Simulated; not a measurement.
# ScCo3B2, PBE: a self-consistent calculation at fixed positions

Program: an electronic-structure code (development build), plane waves with its own PAW datasets. The cell is a slab in vacuum. It was generated, and needn't be a real material.

## Input

Lengths are in Å, energies in eV and positions fractional. Keys for the starting density, mixing and convergence are left out.

```yaml
crystal:
  lattice:
    - [4.956485, 0.0, 0.0]
    - [0.008332, -2.985253, 0.0]
    - [0.0, 0.0, 20.0195399]
  atoms:
    - { symbol: Sc, position: [0.927878, 0.004904, 0.43592718] }
    - { symbol: Co, position: [0.408696, 0.45726, 0.42458518] }
    - { symbol: Co, position: [0.149416, 0.497459, 0.52736736] }
    - { symbol: Co, position: [0.659153, 0.464912, 0.53408773] }
    - { symbol: B, position: [0.921918, 0.957194, 0.57541482] }
    - { symbol: B, position: [0.411079, 0.014989, 0.50169009] }
kpoints:
  mp_grid: { grid: [4, 6, 1], shift: [0.0, 0.0, 0.0] }
magnetization:
  spin_polarized: false
scf:
  occupations: { method: fermi_dirac, width: 0.0863 }
  lower_state_search: "off"
hamiltonian:
  pseudopotentials: { kind: paw }
  xc: pbe
efield:
  axis: 3
  dipole_correction: true
basis:
  ecutwfc: 420
```

## Result

- Free energy: -17823.6037 eV per cell, -2970.6006 eV per atom (its zero depends on the PAW datasets)
- Energy extrapolated to zero smearing: -17823.5217 eV per cell
- Valence electrons: 68
- k-points at the start of the run: 14
- Spin: not polarised

Electrons near each atom are the smooth valence density's integral over a sphere (radii in Å: Sc 1.40, Co 1.39, B 1.15). The spheres may overlap, only waves up to 11 Å⁻¹ are summed, and the values aren't ionic charges.

| Atom | Electrons |
|---|---|
| Sc 1 | 9.64 |
| Co 2 | 16.70 |
| Co 3 | 17.33 |
| Co 4 | 17.16 |
| B 5 | 2.53 |
| B 6 | 3.09 |

Long-wave Fourier components of the smooth valence density, as its integral over the cell times exp(-iG·r), in electrons:

| h k l | d, Å | Re | Im |
|---|---|---|---|
| 0 0 1 | 20.020 | -63.6 | -4.07 |
| 0 0 2 | 10.010 | 51.7 | 6.06 |
| 0 0 3 | 6.673 | -35.3 | -4.70 |
| 0 0 4 | 5.005 | 18.2 | -0.12 |
| 1 0 0 | 4.957 | -4.15 | -4.09 |
| 1 0 1 | 4.811 | 0.19 | 7.08 |
| 1 0 -1 | 4.811 | 6.84 | 0.29 |
| 1 0 2 | 4.442 | 4.01 | -8.34 |
| 1 0 -2 | 4.442 | -7.57 | 3.15 |
| 0 0 5 | 4.004 | -3.41 | 7.50 |
| 1 0 3 | 3.979 | -7.41 | 7.54 |
| 1 0 -3 | 3.979 | 6.20 | -5.24 |
| 1 0 4 | 3.522 | 9.26 | -5.02 |
| 1 0 -4 | 3.522 | -3.22 | 5.43 |

This state isn't known to be the ground state.
